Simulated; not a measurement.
# PdCoO2, a composed functional: a self-consistent calculation at fixed positions

Program: an electronic-structure code (development build), plane waves with its own PAW datasets. The cell is strained, with displaced atoms. It was generated, and needn't be a real material.

## Input

Lengths are in Å, energies in eV and positions fractional. Keys for the starting density, mixing and convergence are left out.

```yaml
crystal:
  lattice:
    - [1.374612, 2.389068, -0.033901]
    - [-1.402184, 2.404986, -0.01173]
    - [-0.037255, -1.653208, 5.781881]
  atoms:
    - { symbol: Pd, position: [0.018078, 0.982424, 0.981812], spin: 1.0 }
    - { symbol: Co, position: [0.507082, 0.46226, 0.507125], spin: -3.0 }
    - { symbol: O, position: [0.214539, 0.017595, 0.341353] }
    - { symbol: O, position: [0.930441, 0.877253, 0.694492] }
kpoints:
  mp_grid: { grid: [5, 5, 2], shift: [0, 0, 0] }
magnetization:
  spin_polarized: true
scf:
  occupations: { method: fermi_dirac }
hamiltonian:
  pseudopotentials: { kind: paw }
  xc: { exchange: pbe, correlation: pbe, exx: { coeff: 0.241 } }
basis:
  ecutwfc: 420
```

## Result

The hybrid ran on the mesh above. Its free energy and density were then corrected to a 7×7×3 mesh, by adding the change that a PBE run showed between the two meshes.

- Free energy: -13230.6896 eV per cell, -3307.6724 eV per atom (its zero depends on the PAW datasets)
- Valence electrons: 47
- k-points at the start of the run: 26
- Spin: collinear
- Total spin moment of the cell: about 0.0 μB

Electrons near each atom are the smooth valence density's integral over a sphere (radii in Å: Pd 1.40, Co 1.39, O 0.95). The spheres may overlap, only waves up to 11 Å⁻¹ are summed, and the values aren't ionic charges. The spin moments are the program's own, from other spheres that don't overlap.

| Atom | Electrons | Spin moment, μB |
|---|---|---|
| Pd 1 | 18.22 | -0.02 |
| Co 2 | 18.30 | 0.00 |
| O 3 | 5.85 | 0.00 |
| O 4 | 6.05 | 0.00 |

Long-wave Fourier components of the smooth valence density, as its integral over the cell times exp(-iG·r), in electrons:

| h k l | d, Å | Re | Im |
|---|---|---|---|
| 0 0 1 | 5.765 | -4.56 | 3.01 |
| 0 0 2 | 2.883 | 18.1 | 2.65 |
| 0 1 0 | 2.393 | 4.92 | 0.63 |
| 1 1 -1 | 2.380 | 4.23 | -3.72 |
| 1 0 0 | 2.360 | 2.40 | -2.58 |
| 0 1 -1 | 2.323 | 19.1 | 2.89 |
| 1 0 -1 | 2.318 | 22.3 | -3.05 |
| 1 1 0 | 2.298 | 21.0 | 1.80 |
| 1 1 -2 | 2.113 | 11.5 | 0.35 |
| 0 1 1 | 2.112 | 12.6 | 2.61 |
| 1 0 1 | 2.071 | 12.4 | 2.50 |
| 1 0 -2 | 1.988 | -8.42 | -1.57 |
| 0 1 -2 | 1.976 | -6.21 | -6.69 |
| 1 1 1 | 1.952 | -7.68 | 0.78 |

This state isn't known to be the ground state.
